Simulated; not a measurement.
# Ni2HfSn, r2SCAN with spin-orbit coupling: a self-consistent calculation at fixed positions

Program: an electronic-structure code (development build), plane waves with its own PAW datasets. The cell is a known structure type with other elements put in, at an estimated volume. It was generated, and needn't be a real material.

## Input

Lengths are in Å, energies in eV and positions fractional. Keys for the starting density, mixing and convergence are left out.

```yaml
crystal:
  lattice:
    - [0.0, 3.108953, 3.108953]
    - [3.108953, 0.0, 3.108953]
    - [3.108953, 3.108953, 0.0]
  atoms:
    - { symbol: Ni, position: [0.25, 0.25, 0.25] }
    - { symbol: Ni, position: [0.75, 0.75, 0.75] }
    - { symbol: Hf, position: [0.5, 0.5, 0.5] }
    - { symbol: Sn, position: [0.0, 0.0, 0.0] }
kpoints:
  mp_grid: { grid: [5, 5, 5], shift: [0.0, 0.0, 0.0] }
magnetization:
  noncollinear: true
  spin_orbit: true
scf:
  occupations: { method: fermi_dirac }
hamiltonian:
  pseudopotentials: { kind: paw_fr }
  xc: r2scan
basis:
  ecutwfc: 500
```

## Result

- Free energy: -33425.4409 eV per cell, -8356.3602 eV per atom (its zero depends on the PAW datasets)
- Energy extrapolated to zero smearing: -33425.4207 eV per cell
- Valence electrons: 76
- k-points at the start of the run: 10
- Spin: spinor wavefunctions, with every site's spin moment under 0.01 μB

Electrons near each atom are the smooth valence density's integral over a sphere (radii in Å: Ni 1.38, Hf 1.40, Sn 1.40). The spheres may overlap, only waves up to 11 Å⁻¹ are summed, and the values aren't ionic charges.

| Atom | Electrons |
|---|---|
| Ni 1 | 17.92 |
| Ni 2 | 17.92 |
| Hf 3 | 24.00 |
| Sn 4 | 12.43 |

Long-wave Fourier components of the smooth valence density, as its integral over the cell times exp(-iG·r), in electrons:

| h k l | d, Å | Re | Im |
|---|---|---|---|
| 1 1 1 | 3.590 | -9.93 | 0.00 |
| 0 0 1 | 3.590 | -9.93 | 0.00 |
| 0 1 0 | 3.590 | -9.93 | 0.00 |
| 1 0 0 | 3.590 | -9.93 | 0.00 |
| 0 1 1 | 3.109 | -1.64 | 0.00 |
| 1 0 1 | 3.109 | -1.64 | 0.00 |
| 1 1 0 | 3.109 | -1.64 | 0.00 |
| 1 2 1 | 2.198 | 41.9 | 0.00 |
| 2 1 1 | 2.198 | 41.9 | 0.00 |
| 0 1 -1 | 2.198 | 41.9 | 0.00 |
| 1 0 -1 | 2.198 | 41.9 | 0.00 |
| 1 1 2 | 2.198 | 41.9 | 0.00 |
| 1 -1 0 | 2.198 | 41.9 | 0.00 |
| 0 2 1 | 1.875 | -6.43 | 0.00 |

This state isn't known to be the ground state.
